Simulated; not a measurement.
# DyNi2B2, r2SCAN: a self-consistent calculation at fixed positions

Program: an electronic-structure code (development build), plane waves with its own PAW datasets. The cell is a known structure type with other elements put in, then strained and with its atoms displaced. It was generated, and needn't be a real material.

## Input

Lengths are in Å, energies in eV and positions fractional. Keys for the starting density, mixing and convergence are left out.

```yaml
crystal:
  lattice:
    - [0.060977, 3.456914, -0.00592]
    - [3.447639, 0.060977, -0.029744]
    - [1.794004, 1.766846, -4.634778]
  atoms:
    - { symbol: Dy, position: [0.017549, 0.011126, 0.988271] }
    - { symbol: Ni, position: [0.768021, 0.26304, 0.490803] }
    - { symbol: Ni, position: [0.242483, 0.765954, 0.511563] }
    - { symbol: B, position: [0.387015, 0.366411, 0.255007] }
    - { symbol: B, position: [0.599369, 0.635561, 0.757498] }
kpoints:
  mp_grid: { grid: [6, 6, 4], shift: [0.0, 0.0, 0.0] }
magnetization:
  spin_polarized: false
scf:
  occupations: { method: fermi_dirac }
  lower_state_search: standard
hamiltonian:
  pseudopotentials: { kind: paw }
  xc: r2scan
basis:
  ecutwfc: 500
```

## Result

- Free energy: -22619.1169 eV per cell, -4523.8234 eV per atom (its zero depends on the PAW datasets)
- Energy extrapolated to zero smearing: -22618.9787 eV per cell
- Valence electrons: 62
- k-points at the start of the run: 76
- Spin: not polarised

Electrons near each atom are the smooth valence density's integral over a sphere (radii in Å: Dy 1.40, Ni 1.38, B 1.15). The spheres may overlap, only waves up to 11 Å⁻¹ are summed, and the values aren't ionic charges.

| Atom | Electrons |
|---|---|
| Dy 1 | 18.03 |
| Ni 2 | 18.43 |
| Ni 3 | 18.46 |
| B 4 | 2.94 |
| B 5 | 2.93 |

Long-wave Fourier components of the smooth valence density, as its integral over the cell times exp(-iG·r), in electrons:

| h k l | d, Å | Re | Im |
|---|---|---|---|
| 0 0 1 | 4.616 | -15.6 | 1.42 |
| 0 1 1 | 3.246 | 8.88 | 0.36 |
| 1 0 1 | 3.239 | 11.0 | -0.49 |
| 1 0 0 | 3.233 | 13.1 | -1.66 |
| 0 1 0 | 3.210 | 11.4 | -0.93 |
| 1 1 1 | 2.484 | -11.7 | 2.09 |
| 1 -1 0 | 2.398 | -11.7 | -1.72 |
| 0 1 2 | 2.315 | 14.4 | 0.34 |
| 0 0 2 | 2.308 | 31.3 | 1.27 |
| 1 0 2 | 2.302 | 10.1 | 0.38 |
| 1 0 -1 | 2.295 | 7.41 | -1.65 |
| 0 1 -1 | 2.276 | 12.2 | -1.48 |
| 1 1 2 | 2.201 | 31.8 | -3.44 |
| 1 1 0 | 2.174 | 31.5 | -4.46 |

This state isn't known to be the ground state.
